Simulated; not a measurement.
# Br8B8, BLYP: a self-consistent calculation at fixed positions

Program: an electronic-structure code (development build), plane waves with its own PAW datasets. The cell is a known structure type with other elements put in, then strained and with its atoms displaced. It was generated, and needn't be a real material.

## Input

Lengths are in Å, energies in eV and positions fractional. Keys for the starting density, mixing and convergence are left out.

```yaml
crystal:
  lattice:
    - [8.683602, -0.231956, -0.089993]
    - [-0.231956, 8.715776, 0.002068]
    - [-0.060626, 0.001393, 5.529759]
  atoms:
    - { symbol: Br, position: [0.998633, 0.260164, 0.204034] }
    - { symbol: Br, position: [0.222954, 0.502646, 0.699501] }
    - { symbol: Br, position: [0.004612, 0.72263, 0.215055] }
    - { symbol: Br, position: [0.775215, 0.502092, 0.704653] }
    - { symbol: Br, position: [0.49971, 0.223915, 0.296332] }
    - { symbol: Br, position: [0.721655, 0.003715, 0.791837] }
    - { symbol: Br, position: [0.494445, 0.783441, 0.292412] }
    - { symbol: Br, position: [0.26167, 0.998275, 0.796665] }
    - { symbol: B, position: [0.004153, 0.107929, 0.388248] }
    - { symbol: B, position: [0.405017, 0.507509, 0.899105] }
    - { symbol: B, position: [0.000309, 0.886973, 0.38922] }
    - { symbol: B, position: [0.60669, 0.496687, 0.888128] }
    - { symbol: B, position: [0.492563, 0.401373, 0.110321] }
    - { symbol: B, position: [0.902571, 0.995713, 0.602736] }
    - { symbol: B, position: [0.493701, 0.603017, 0.124012] }
    - { symbol: B, position: [0.104958, 0.994575, 0.620479] }
kpoints:
  mp_grid: { grid: [2, 2, 3], shift: [0.0, 0.5, 0.5] }
magnetization:
  spin_polarized: false
scf:
  occupations: { method: gaussian, width: 0.0545 }
  lower_state_search: "off"
hamiltonian:
  pseudopotentials: { kind: paw }
  xc: blyp
basis:
  ecutwfc: 420
```

## Result

- Free energy: -23608.3967 eV per cell, -1475.5248 eV per atom (its zero depends on the PAW datasets)
- Energy extrapolated to zero smearing: -23608.3967 eV per cell
- Valence electrons: 80
- k-points at the start of the run: 6
- Spin: not polarised

Electrons near each atom are the smooth valence density's integral over a sphere (radii in Å: Br 1.40, B 1.15). The spheres may overlap, only waves up to 11 Å⁻¹ are summed, and the values aren't ionic charges.

| Atom | Electrons |
|---|---|
| Br 1 | 6.41 |
| Br 2 | 6.19 |
| Br 3 | 6.35 |
| Br 4 | 6.26 |
| Br 5 | 6.21 |
| Br 6 | 6.19 |
| Br 7 | 6.23 |
| Br 8 | 6.44 |
| B 9 | 3.38 |
| B 10 | 3.35 |
| B 11 | 3.31 |
| B 12 | 3.17 |
| B 13 | 3.28 |
| B 14 | 3.17 |
| B 15 | 3.25 |
| B 16 | 3.52 |

Long-wave Fourier components of the smooth valence density, as its integral over the cell times exp(-iG·r), in electrons:

| h k l | d, Å | Re | Im |
|---|---|---|---|
| 0 1 0 | 8.707 | 0.75 | 0.34 |
| 1 0 0 | 8.673 | 0.47 | -0.68 |
| 1 -1 0 | 6.315 | 8.46 | -0.22 |
| 1 1 0 | 5.987 | 9.63 | 0.04 |
| 0 0 1 | 5.529 | -0.56 | -0.29 |
| 1 0 -1 | 4.708 | -7.12 | -0.54 |
| 0 1 -1 | 4.668 | -6.89 | -0.16 |
| 0 1 1 | 4.667 | -6.99 | -0.62 |
| 1 0 1 | 4.618 | -7.86 | 0.46 |
| 0 2 0 | 4.353 | 10.9 | -0.81 |
| 2 0 0 | 4.336 | 11.0 | -0.82 |
| 1 -1 -1 | 4.192 | -0.10 | 0.26 |
| 1 -1 1 | 4.129 | 0.67 | 0.48 |
| 1 1 -1 | 4.092 | 0.24 | -0.68 |

This state isn't known to be the ground state.
